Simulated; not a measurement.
# Ti6MoSe8, a composed functional: a self-consistent calculation at fixed positions

Program: an electronic-structure code (development build), plane waves with its own PAW datasets. The cell is a known structure type with other elements put in, at an estimated volume. It was generated, and needn't be a real material.

## Input

Lengths are in Å, energies in eV and positions fractional. Keys for the starting density, mixing and convergence are left out.

```yaml
crystal:
  lattice:
    - [4.697608, 2.712167, 3.833203]
    - [-4.697608, 2.712167, 3.833203]
    - [0.0, -5.424334, 3.833203]
  atoms:
    - { symbol: Ti, position: [0.4154, 0.5592, 0.2329] }
    - { symbol: Ti, position: [0.2329, 0.4154, 0.5592] }
    - { symbol: Ti, position: [0.5592, 0.2329, 0.4154] }
    - { symbol: Ti, position: [0.5846, 0.4408, 0.7671] }
    - { symbol: Ti, position: [0.7671, 0.5846, 0.4408] }
    - { symbol: Ti, position: [0.4408, 0.7671, 0.5846] }
    - { symbol: Mo, position: [0.0, 0.0, 0.0] }
    - { symbol: Se, position: [0.7559, 0.3755, 0.1187] }
    - { symbol: Se, position: [0.1187, 0.7559, 0.3755] }
    - { symbol: Se, position: [0.3755, 0.1187, 0.7559] }
    - { symbol: Se, position: [0.2441, 0.6245, 0.8813] }
    - { symbol: Se, position: [0.8813, 0.2441, 0.6245] }
    - { symbol: Se, position: [0.6245, 0.8813, 0.2441] }
    - { symbol: Se, position: [0.2288, 0.2288, 0.2288] }
    - { symbol: Se, position: [0.7712, 0.7712, 0.7712] }
kpoints:
  mp_grid: { grid: [3, 3, 3], shift: [0.0, 0.0, 0.0] }
magnetization:
  spin_polarized: false
scf:
  occupations: { method: fermi_dirac }
  lower_state_search: "off"
hamiltonian:
  pseudopotentials: { kind: paw }
  xc:
    exchange: { pbe: { weight: 1.0, kappa: 1.003, mu: 0.1223 } }
    correlation: pbesol
basis:
  ecutwfc: 420
```

## Result

- Free energy: -63146.6258 eV per cell, -4209.7751 eV per atom (its zero depends on the PAW datasets)
- Energy extrapolated to zero smearing: -63146.3071 eV per cell
- Valence electrons: 214
- k-points at the start of the run: 6
- Spin: not polarised

Electrons near each atom are the smooth valence density's integral over a sphere (radii in Å: Ti 1.40, Mo 1.40, Se 1.40). The spheres may overlap, only waves up to 11 Å⁻¹ are summed, and the values aren't ionic charges.

| Atom | Electrons |
|---|---|
| Ti 1 | 11.23 |
| Ti 2 | 11.23 |
| Ti 3 | 11.23 |
| Ti 4 | 11.23 |
| Ti 5 | 11.23 |
| Ti 6 | 11.23 |
| Mo 7 | 12.20 |
| Se 8 | 15.12 |
| Se 9 | 15.12 |
| Se 10 | 15.12 |
| Se 11 | 15.12 |
| Se 12 | 15.12 |
| Se 13 | 15.12 |
| Se 14 | 15.20 |
| Se 15 | 15.20 |

Long-wave Fourier components of the smooth valence density, as its integral over the cell times exp(-iG·r), in electrons:

| h k l | d, Å | Re | Im |
|---|---|---|---|
| 0 0 1 | 6.642 | -18.1 | 0.00 |
| 0 1 0 | 6.642 | -18.1 | 0.00 |
| 1 0 0 | 6.642 | -18.1 | 0.00 |
| 0 1 -1 | 4.698 | 10.3 | 0.00 |
| 1 0 -1 | 4.698 | 10.3 | 0.00 |
| 1 -1 0 | 4.698 | 10.3 | 0.00 |
| 0 1 1 | 4.696 | 7.48 | 0.00 |
| 1 0 1 | 4.696 | 7.48 | 0.00 |
| 1 1 0 | 4.696 | 7.48 | 0.00 |
| 1 1 -1 | 3.835 | 11.9 | 0.00 |
| 1 -1 1 | 3.835 | 11.9 | 0.00 |
| 1 -1 -1 | 3.835 | 11.9 | 0.00 |
| 1 1 1 | 3.833 | 13.0 | 0.00 |
| 0 0 2 | 3.321 | -31.0 | 0.00 |

This state isn't known to be the ground state.
